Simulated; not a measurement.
# CdO, a composed functional: a self-consistent calculation at fixed positions

Program: an electronic-structure code (development build), plane waves with its own PAW datasets. The cell is strained, with displaced atoms. It was generated, and needn't be a real material.

## Input

Lengths are in Å, energies in eV and positions fractional. Keys for the starting density, mixing and convergence are left out.

```yaml
crystal:
  lattice:
    - [0.032244, 2.318546, 2.344608]
    - [2.32097, 0.027443, 2.349409]
    - [2.35733, 2.359707, -0.008917]
  atoms:
    - { symbol: Cd, position: [0.986927, 0.94236, 0.024497] }
    - { symbol: O, position: [0.424106, 0.542854, 0.487731] }
kpoints:
  mp_grid: { grid: [4, 4, 4], shift: [0, 0, 0] }
magnetization:
  spin_polarized: false
scf:
  occupations: { method: fermi_dirac }
hamiltonian:
  pseudopotentials: { kind: paw }
  xc:
    exchange: pbe
    correlation: pbe
    exx: { coeff: 0.423, omega: 0.236 }
basis:
  ecutwfc: 420
```

## Result

The hybrid ran on the mesh above. Its free energy and density were then corrected to a 7×7×7 mesh, by adding the change that a PBE run showed between the two meshes.

- Free energy: -8827.1831 eV per cell, -4413.5915 eV per atom (its zero depends on the PAW datasets)
- Valence electrons: 26
- k-points at the start of the run: 36
- Spin: not polarised

Electrons near each atom are the smooth valence density's integral over a sphere (radii in Å: Cd 1.40, O 0.95). The spheres may overlap, only waves up to 11 Å⁻¹ are summed, and the values aren't ionic charges.

| Atom | Electrons |
|---|---|
| Cd 1 | 18.80 |
| O 2 | 5.71 |

Long-wave Fourier components of the smooth valence density, as its integral over the cell times exp(-iG·r), in electrons:

| h k l | d, Å | Re | Im |
|---|---|---|---|
| 0 0 1 | 2.728 | 8.22 | -2.26 |
| 1 1 1 | 2.714 | 7.97 | 2.41 |
| 0 1 0 | 2.671 | 7.58 | 5.51 |
| 1 0 0 | 2.664 | 8.64 | -0.90 |
| 1 1 0 | 2.351 | 13.7 | 5.56 |
| 1 0 1 | 2.325 | 14.1 | 1.13 |
| 0 1 1 | 2.322 | 14.4 | 1.58 |
| 1 1 2 | 1.668 | 9.20 | 1.76 |
| 0 1 -1 | 1.658 | 8.26 | 2.79 |
| 1 0 -1 | 1.654 | 8.90 | 2.50 |
| 1 2 1 | 1.651 | 7.78 | 4.34 |
| 2 1 1 | 1.648 | 8.13 | 4.05 |
| 1 -1 0 | 1.619 | 8.10 | -0.49 |
| 1 1 -1 | 1.422 | 2.87 | 2.78 |

This state isn't known to be the ground state.
